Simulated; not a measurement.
# S2LiCr, a composed functional: a self-consistent calculation at fixed positions

Program: an electronic-structure code (development build), plane waves with its own PAW datasets. The cell is a known structure type with other elements put in, then strained and with its atoms displaced. It was generated, and needn't be a real material.

## Input

Lengths are in Å, energies in eV and positions fractional. Keys for the starting density, mixing and convergence are left out.

```yaml
crystal:
  lattice:
    - [3.319525, 0.00212, -0.018754]
    - [-1.657926, 2.897751, -0.015226]
    - [-0.032321, -1.979643, 5.543218]
  atoms:
    - { symbol: S, position: [0.243949, 0.496737, 0.724802], spin: 0.0 }
    - { symbol: S, position: [0.768559, 0.500397, 0.276557], spin: 0.0 }
    - { symbol: Li, position: [0.974129, 0.003826, 0.004692], spin: 0.0 }
    - { symbol: Cr, position: [0.478185, 0.011266, 0.504909], spin: 3.0 }
kpoints:
  mp_grid: { grid: [6, 7, 3], shift: [0, 0, 0] }
magnetization:
  spin_polarized: true
scf:
  occupations: { method: fermi_dirac }
hamiltonian:
  pseudopotentials: { kind: paw }
  xc: { exchange: pbesol, correlation: pbesol, exx: { coeff: 0.274 } }
basis:
  ecutwfc: 420
```

## Result

- Free energy: -5347.5641 eV per cell, -1336.8910 eV per atom (its zero depends on the PAW datasets)
- Energy extrapolated to zero smearing: -5347.5641 eV per cell
- Valence electrons: 29
- k-points at the start of the run: 64
- Spin: collinear
- Total spin moment of the cell: about 3.0 μB

Electrons near each atom are the smooth valence density's integral over a sphere (radii in Å: S 1.32, Li 1.40, Cr 1.40). The spheres may overlap, only waves up to 11 Å⁻¹ are summed, and the values aren't ionic charges. The spin moments are the program's own, from other spheres that don't overlap.

| Atom | Electrons | Spin moment, μB |
|---|---|---|
| S 1 | 5.70 | -0.03 |
| S 2 | 5.69 | -0.02 |
| Li 3 | 3.09 | 0.00 |
| Cr 4 | 13.97 | 2.61 |

Long-wave Fourier components of the smooth valence density, as the integral over the cell of the density times exp(-iG·r), in electrons:

| h k l | d, Å | Re | Im |
|---|---|---|---|
| 0 0 1 | 5.526 | -11.2 | 0.30 |
| 0 1 -1 | 2.864 | -6.52 | 0.38 |
| 1 -1 0 | 2.837 | -7.39 | -1.50 |
| 1 0 0 | 2.831 | -6.78 | -0.94 |
| 0 0 2 | 2.763 | 6.28 | -0.62 |
| 1 0 -1 | 2.738 | 5.86 | 2.01 |
| 0 1 0 | 2.722 | 5.99 | -0.71 |
| 1 -1 1 | 2.719 | 5.99 | 2.09 |
| 0 1 -2 | 2.394 | 12.6 | 0.04 |
| 1 -1 -1 | 2.366 | 12.2 | 2.08 |
| 1 0 1 | 2.346 | 12.2 | 0.91 |
| 1 0 -2 | 2.195 | -4.98 | -1.13 |
| 1 -1 2 | 2.172 | -4.64 | -0.93 |
| 0 1 1 | 2.164 | -5.17 | 0.65 |

This state isn't known to be the ground state. A hybrid can settle in a wrong state on a partly filled d or f shell, so these values are doubtful.
